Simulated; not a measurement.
# Ni4Sc2, r2SCAN: a self-consistent calculation at fixed positions

Program: an electronic-structure code (development build), plane waves with its own PAW datasets. The cell is a known structure type with other elements put in, at an estimated volume. It was generated, and needn't be a real material.

## Input

Lengths are in Å, energies in eV and positions fractional. Keys for the starting density, mixing and convergence are left out.

```yaml
crystal:
  lattice:
    - [-2.064918, 3.236886, 3.538728]
    - [4.129836, 0.0, 0.0]
    - [2.064918, 3.236886, -3.538728]
  atoms:
    - { symbol: Ni, position: [0.205, 0.167, 0.871] }
    - { symbol: Ni, position: [0.629, 0.167, 0.295] }
    - { symbol: Ni, position: [0.795, 0.833, 0.129] }
    - { symbol: Ni, position: [0.371, 0.833, 0.705] }
    - { symbol: Sc, position: [0.81, 0.56, 0.69] }
    - { symbol: Sc, position: [0.19, 0.44, 0.31] }
kpoints:
  mp_grid: { grid: [4, 5, 4], shift: [0.5, 0.0, 0.5] }
magnetization:
  spin_polarized: false
scf:
  occupations: { method: fermi_dirac }
  lower_state_search: "off"
hamiltonian:
  pseudopotentials: { kind: paw }
  xc: r2scan
basis:
  ecutwfc: 500
```

## Result

- Free energy: -27663.9737 eV per cell, -4610.6623 eV per atom (its zero depends on the PAW datasets)
- Energy extrapolated to zero smearing: -27663.8751 eV per cell
- Valence electrons: 94
- k-points at the start of the run: 26
- Spin: not polarised

Electrons near each atom are the smooth valence density's integral over a sphere (radii in Å: Ni 1.38, Sc 1.40). The spheres may overlap, only waves up to 11 Å⁻¹ are summed, and the values aren't ionic charges.

| Atom | Electrons |
|---|---|
| Ni 1 | 17.65 |
| Ni 2 | 17.65 |
| Ni 3 | 17.65 |
| Ni 4 | 17.65 |
| Sc 5 | 9.43 |
| Sc 6 | 9.43 |

Long-wave Fourier components of the smooth valence density, as the integral over the cell of the density times exp(-iG·r), in electrons:

| h k l | d, Å | Re | Im |
|---|---|---|---|
| 0 0 1 | 4.777 | 6.82 | 0.00 |
| 1 0 0 | 4.777 | -6.82 | 0.00 |
| 0 1 0 | 3.567 | 16.0 | 0.00 |
| 1 -1 -1 | 3.567 | 16.0 | 0.00 |
| 1 0 -1 | 3.539 | -19.2 | 0.00 |
| 1 0 1 | 3.237 | 37.0 | 0.00 |
| 0 1 -1 | 2.482 | 17.1 | 0.00 |
| 1 1 0 | 2.482 | -17.1 | 0.00 |
| 1 -1 -2 | 2.482 | 17.1 | 0.00 |
| 2 -1 -1 | 2.482 | -17.1 | 0.00 |
| 0 1 2 | 2.397 | 30.5 | 0.00 |
| 1 1 1 | 2.397 | 30.5 | 0.00 |
| 1 -1 1 | 2.397 | 30.5 | 0.00 |
| 2 -1 0 | 2.397 | 30.5 | 0.00 |

This state isn't known to be the ground state. Spin polarisation was switched off, and a magnetic state may lie much lower.
